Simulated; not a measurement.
# S2Au2Na2, PBE: a self-consistent calculation at fixed positions

Program: an electronic-structure code (development build), plane waves with its own PAW datasets. The cell is a known structure type with other elements put in, at an estimated volume. It was generated, and needn't be a real material.

## Input

Lengths are in Å, energies in eV and positions fractional. Keys for the starting density, mixing and convergence are left out.

```yaml
crystal:
  lattice:
    - [4.351644, 0.0, 0.0]
    - [-2.175822, 3.768636, 0.0]
    - [0.0, 0.0, 8.082985]
  atoms:
    - { symbol: S, position: [0.3333, 0.6667, 0.75] }
    - { symbol: S, position: [0.6666, 0.3333, 0.25] }
    - { symbol: Au, position: [0.3333, 0.6667, 0.25] }
    - { symbol: Au, position: [0.6666, 0.3333, 0.75] }
    - { symbol: Na, position: [0.0, 0.0, 0.0] }
    - { symbol: Na, position: [0.0, 0.0, 0.5] }
kpoints:
  mp_grid: { grid: [5, 5, 3], shift: [0.0, 0.0, 0.5] }
magnetization:
  spin_polarized: false
scf:
  occupations: { method: methfessel_paxton, width: 0.0763 }
  lower_state_search: "off"
hamiltonian:
  pseudopotentials: { kind: paw }
  xc: pbe
basis:
  ecutwfc: 420
```

## Result

- Free energy: -31078.7592 eV per cell, -5179.7932 eV per atom (its zero depends on the PAW datasets)
- Energy extrapolated to zero smearing: -31078.7590 eV per cell
- Valence electrons: 68
- k-points at the start of the run: 18
- Spin: not polarised

Electrons near each atom are the smooth valence density's integral over a sphere (radii in Å: S 1.32, Au 1.40, Na 1.40). The spheres may overlap, only waves up to 11 Å⁻¹ are summed, and the values aren't ionic charges.

| Atom | Electrons |
|---|---|
| S 1 | 5.30 |
| S 2 | 5.30 |
| Au 3 | 17.85 |
| Au 4 | 17.85 |
| Na 5 | 8.20 |
| Na 6 | 8.20 |

Long-wave Fourier components of the smooth valence density, as the integral over the cell of the density times exp(-iG·r), in electrons:

| h k l | d, Å | Re | Im |
|---|---|---|---|
| 0 0 2 | 4.042 | -21.6 | 0.00 |
| 0 1 0 | 3.769 | -3.08 | 0.00 |
| 1 0 0 | 3.769 | -3.09 | -0.01 |
| 1 -1 0 | 3.769 | -3.09 | -0.01 |
| 0 1 1 | 3.416 | 17.0 | 0.00 |
| 0 1 -1 | 3.416 | -17.0 | 0.00 |
| 1 0 1 | 3.416 | -17.0 | -0.01 |
| 1 0 -1 | 3.416 | 17.0 | 0.01 |
| 1 -1 1 | 3.416 | 17.0 | 0.01 |
| 1 -1 -1 | 3.416 | -17.0 | -0.01 |
| 0 1 2 | 2.756 | 25.8 | 0.00 |
| 0 1 -2 | 2.756 | 25.8 | 0.00 |
| 1 0 2 | 2.756 | 25.8 | 0.00 |
| 1 0 -2 | 2.756 | 25.8 | 0.00 |

This state isn't known to be the ground state.
